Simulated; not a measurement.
# EuSnAu2, PBE: a self-consistent calculation at fixed positions

Program: an electronic-structure code (development build), plane waves with its own PAW datasets. The cell is a known structure type with other elements put in, then strained and with its atoms displaced. It was generated, and needn't be a real material.

## Input

Lengths are in Å, energies in eV and positions fractional. Keys for the starting density, mixing and convergence are left out.

```yaml
crystal:
  lattice:
    - [-0.018716, 3.569027, 3.564408]
    - [3.566307, 0.062694, 3.482998]
    - [3.646502, 3.567812, -0.017502]
  atoms:
    - { symbol: Eu, position: [0.501513, 0.474526, 0.489672] }
    - { symbol: Sn, position: [0.975028, 0.006892, 0.011673] }
    - { symbol: Au, position: [0.244544, 0.260278, 0.245549] }
    - { symbol: Au, position: [0.748056, 0.752878, 0.757802] }
kpoints:
  mp_grid: { grid: [4, 5, 4], shift: [0.0, 0.5, 0.5] }
magnetization:
  spin_polarized: false
scf:
  occupations: { method: fermi_dirac }
  lower_state_search: "off"
hamiltonian:
  pseudopotentials: { kind: paw }
  xc: pbe
basis:
  ecutwfc: 420
```

## Result

- Free energy: -41085.3478 eV per cell, -10271.3369 eV per atom (its zero depends on the PAW datasets)
- Energy extrapolated to zero smearing: -41084.9213 eV per cell
- Valence electrons: 69
- k-points at the start of the run: 40
- Spin: not polarised

Electrons near each atom are the smooth valence density's integral over a sphere (radii in Å: Eu 1.40, Sn 1.40, Au 1.40). The spheres may overlap, only waves up to 11 Å⁻¹ are summed, and the values aren't ionic charges.

| Atom | Electrons |
|---|---|
| Eu 1 | 14.78 |
| Sn 2 | 12.16 |
| Au 3 | 17.84 |
| Au 4 | 17.85 |

Long-wave Fourier components of the smooth valence density, as its integral over the cell times exp(-iG·r), in electrons:

| h k l | d, Å | Re | Im |
|---|---|---|---|
| 1 0 0 | 4.151 | -1.76 | 1.72 |
| 0 0 1 | 4.147 | -0.83 | -1.55 |
| 1 1 1 | 4.122 | -2.43 | -2.17 |
| 0 1 0 | 4.026 | -2.42 | -2.32 |
| 0 1 1 | 3.614 | -6.82 | 2.83 |
| 1 0 1 | 3.536 | -6.46 | 1.04 |
| 1 1 0 | 3.531 | -6.62 | 3.19 |
| 1 0 -1 | 2.562 | 34.9 | 1.65 |
| 1 1 2 | 2.550 | 34.6 | 1.24 |
| 2 1 1 | 2.522 | 34.2 | 2.87 |
| 1 -1 0 | 2.506 | 33.9 | 1.26 |
| 1 2 1 | 2.491 | 33.4 | 1.52 |
| 0 1 -1 | 2.476 | 33.7 | 0.35 |
| 0 1 2 | 2.194 | -1.61 | -3.01 |

This state isn't known to be the ground state.
